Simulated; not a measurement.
# Si4Y2, PBE: a self-consistent calculation at fixed positions

Program: an electronic-structure code (development build), plane waves with its own PAW datasets. The cell is disordered. It was generated, and needn't be a real material.

## Input

Lengths are in Å, energies in eV and positions fractional. Keys for the starting density, mixing and convergence are left out.

```yaml
crystal:
  lattice:
    - [4.794259, -0.088631, -0.012309]
    - [-1.613977, 5.31086, 1.033822]
    - [-0.017235, 1.355165, 5.022366]
  atoms:
    - { symbol: Si, position: [0.532027, 0.753522, 0.399724] }
    - { symbol: Si, position: [0.978187, 0.055191, 0.381925] }
    - { symbol: Si, position: [0.018816, 0.741559, 0.826498] }
    - { symbol: Si, position: [0.07573, 0.739523, 0.265649] }
    - { symbol: "Y", position: [0.569799, 0.318203, 0.295571] }
    - { symbol: "Y", position: [0.060087, 0.273831, 0.781368] }
kpoints:
  mp_grid: { grid: [4, 4, 4], shift: [0.0, 0.0, 0.0] }
magnetization:
  spin_polarized: false
scf:
  occupations: { method: fermi_dirac }
  lower_state_search: "off"
hamiltonian:
  pseudopotentials: { kind: paw }
  xc: pbe
basis:
  ecutwfc: 420
```

## Result

- Free energy: -10240.2078 eV per cell, -1706.7013 eV per atom (its zero depends on the PAW datasets)
- Energy extrapolated to zero smearing: -10240.1457 eV per cell
- Valence electrons: 38
- k-points at the start of the run: 36
- Spin: not polarised

Electrons near each atom are the smooth valence density's integral over a sphere (radii in Å: Si 1.40, Y 1.40). The spheres may overlap, only waves up to 11 Å⁻¹ are summed, and the values aren't ionic charges.

| Atom | Electrons |
|---|---|
| Si 1 | 3.57 |
| Si 2 | 3.97 |
| Si 3 | 3.53 |
| Si 4 | 3.79 |
| Y 5 | 9.10 |
| Y 6 | 9.08 |

Long-wave Fourier components of the smooth valence density, as its integral over the cell times exp(-iG·r), in electrons:

| h k l | d, Å | Re | Im |
|---|---|---|---|
| 0 1 0 | 4.830 | -2.44 | -8.41 |
| 0 0 1 | 4.670 | -3.58 | -3.16 |
| 1 0 0 | 4.526 | 4.66 | -0.12 |
| 0 1 1 | 4.487 | 0.76 | 0.53 |
| 1 -1 0 | 4.033 | 2.25 | -0.90 |
| 1 -1 -1 | 3.510 | 9.36 | -0.41 |
| 1 0 1 | 3.497 | 7.94 | 9.18 |
| 1 0 -1 | 3.049 | -1.20 | -10.8 |
| 1 1 1 | 2.939 | 4.54 | -7.71 |
| 1 1 0 | 2.864 | 2.41 | -0.62 |
| 0 1 -1 | 2.798 | -0.90 | -0.40 |
| 1 -1 1 | 2.737 | -8.81 | 1.77 |
| 0 2 1 | 2.680 | 1.45 | -1.59 |
| 1 -2 -1 | 2.667 | -5.13 | 8.33 |

This state isn't known to be the ground state.
